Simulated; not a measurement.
# As4Te6, PBE: a self-consistent calculation at fixed positions

Program: an electronic-structure code (development build), plane waves with its own PAW datasets. The cell is strained, with displaced atoms. It was generated, and needn't be a real material.

## Input

Lengths are in Å, energies in eV and positions fractional. Keys for the starting density, mixing and convergence are left out.

```yaml
crystal:
  lattice:
    - [0.100819, 3.91615, 0.002494]
    - [7.146503, -1.778178, -0.107654]
    - [1.033713, 0.016088, -9.523678]
  atoms:
    - { symbol: As, position: [0.608544, 0.222059, 0.576015] }
    - { symbol: As, position: [0.42927, 0.809314, 0.446333] }
    - { symbol: As, position: [0.194286, 0.442241, 0.878515] }
    - { symbol: As, position: [0.809554, 0.599143, 0.155657] }
    - { symbol: Te, position: [0.964615, 0.060661, 0.697647] }
    - { symbol: Te, position: [0.952029, 0.931677, 0.256199] }
    - { symbol: Te, position: [0.788532, 0.537706, 0.631719] }
    - { symbol: Te, position: [0.159902, 0.438979, 0.336479] }
    - { symbol: Te, position: [0.410729, 0.774075, 0.97534] }
    - { symbol: Te, position: [0.564779, 0.256108, 0.038845] }
kpoints:
  mp_grid: { grid: [5, 3, 2], shift: [0.5, 0.0, 0.0] }
magnetization:
  spin_polarized: false
scf:
  occupations: { method: cold, width: 0.0114 }
  lower_state_search: "off"
hamiltonian:
  pseudopotentials: { kind: paw }
  xc: pbe
basis:
  ecutwfc: 420
```

## Result

- Free energy: -61301.3405 eV per cell, -6130.1340 eV per atom (its zero depends on the PAW datasets)
- Energy extrapolated to zero smearing: -61301.3405 eV per cell
- Valence electrons: 156
- k-points at the start of the run: 16
- Spin: not polarised

Electrons near each atom are the smooth valence density's integral over a sphere (radii in Å: As 1.40, Te 1.40). The spheres may overlap, only waves up to 11 Å⁻¹ are summed, and the values aren't ionic charges.

| Atom | Electrons |
|---|---|
| As 1 | 14.39 |
| As 2 | 13.76 |
| As 3 | 13.89 |
| As 4 | 14.06 |
| Te 5 | 14.27 |
| Te 6 | 14.09 |
| Te 7 | 14.17 |
| Te 8 | 14.08 |
| Te 9 | 14.09 |
| Te 10 | 14.08 |

Long-wave Fourier components of the smooth valence density, as its integral over the cell times exp(-iG·r), in electrons:

| h k l | d, Å | Re | Im |
|---|---|---|---|
| 0 0 1 | 9.507 | -1.82 | -4.00 |
| 0 1 0 | 7.136 | -15.9 | 0.88 |
| 0 1 1 | 6.076 | 9.05 | 3.85 |
| 0 1 -1 | 5.399 | -26.7 | 1.86 |
| 0 0 2 | 4.754 | 6.49 | -11.6 |
| 0 1 2 | 4.201 | -15.6 | -4.28 |
| 1 0 0 | 3.823 | -0.57 | 7.92 |
| 0 1 -2 | 3.750 | 6.79 | 4.35 |
| 1 -1 0 | 3.725 | -7.00 | 3.38 |
| 1 0 1 | 3.585 | -6.58 | -11.9 |
| 0 2 0 | 3.568 | 4.33 | 7.73 |
| 1 0 -1 | 3.510 | -3.26 | -4.50 |
| 1 -1 -1 | 3.510 | 8.37 | 3.59 |
| 0 2 1 | 3.484 | 6.28 | 3.72 |

This state isn't known to be the ground state.
